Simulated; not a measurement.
# NH2, PBE: a self-consistent calculation at fixed positions

Program: an electronic-structure code (development build), plane waves with its own PAW datasets. The system is an isolated atom, molecule or cluster in a periodic box.

## Input

Lengths are in Å, energies in eV and positions fractional. Keys for the starting density, mixing and convergence are left out.

```yaml
crystal:
  lattice:
    - [8.239444, 0.0, 0.0]
    - [0.0, 8.283193, 0.0]
    - [0.0, 0.0, 8.444021]
  atoms:
    - { symbol: "N", position: [0.462368974, 0.511521826, 0.507438725], spin: 1.0 }
    - { symbol: H, position: [0.537631026, 0.453907332, 0.580890384] }
    - { symbol: H, position: [0.511174307, 0.546092668, 0.419109616] }
kpoints:
  mp_grid: { grid: [1, 1, 1], shift: [0.0, 0.0, 0.0] }
magnetization:
  spin_polarized: true
scf:
  occupations: { method: gaussian, width: 0.0412 }
hamiltonian:
  pseudopotentials: { kind: paw }
  xc: pbe
basis:
  ecutwfc: 420
```

## Result

- Free energy: -413.5490 eV per cell, -137.8497 eV per atom (its zero depends on the PAW datasets)
- Energy extrapolated to zero smearing: -413.5490 eV per cell
- Valence electrons: 7
- k-points at the start of the run: 1
- Spin: collinear
- Total spin moment of the cell: about 1.0 μB

Electrons near each atom are the smooth valence density's integral over a sphere (radii in Å: N 1.02, H 0.66). The spheres may overlap, only waves up to 11 Å⁻¹ are summed, and the values aren't ionic charges. The spin moments are the program's own, from other spheres that don't overlap.

| Atom | Electrons | Spin moment, μB |
|---|---|---|
| N 1 | 5.12 | 0.17 |
| H 2 | 1.00 | 0.00 |
| H 3 | 1.23 | 0.00 |

Long-wave Fourier components of the smooth valence density, as its integral over the cell times exp(-iG·r), in electrons:

| h k l | d, Å | Re | Im |
|---|---|---|---|
| 0 0 1 | 8.444 | -6.43 | 0.26 |
| 0 1 0 | 8.283 | -6.52 | 0.38 |
| 1 0 0 | 8.239 | -6.35 | -1.04 |
| 0 1 1 | 5.913 | 6.16 | -0.60 |
| 0 1 -1 | 5.913 | 5.84 | -0.11 |
| 1 0 1 | 5.897 | 5.87 | 0.77 |
| 1 0 -1 | 5.897 | 5.82 | 1.21 |
| 1 1 0 | 5.842 | 6.07 | 0.63 |
| 1 -1 0 | 5.842 | 5.80 | 1.31 |
| 1 1 1 | 4.804 | -5.77 | -0.37 |
| 1 1 -1 | 4.804 | -5.41 | -0.84 |
| 1 -1 1 | 4.804 | -5.21 | -1.07 |
| 1 -1 -1 | 4.804 | -5.48 | -1.43 |
| 0 0 2 | 4.222 | 5.01 | -0.42 |

This state isn't known to be the ground state.
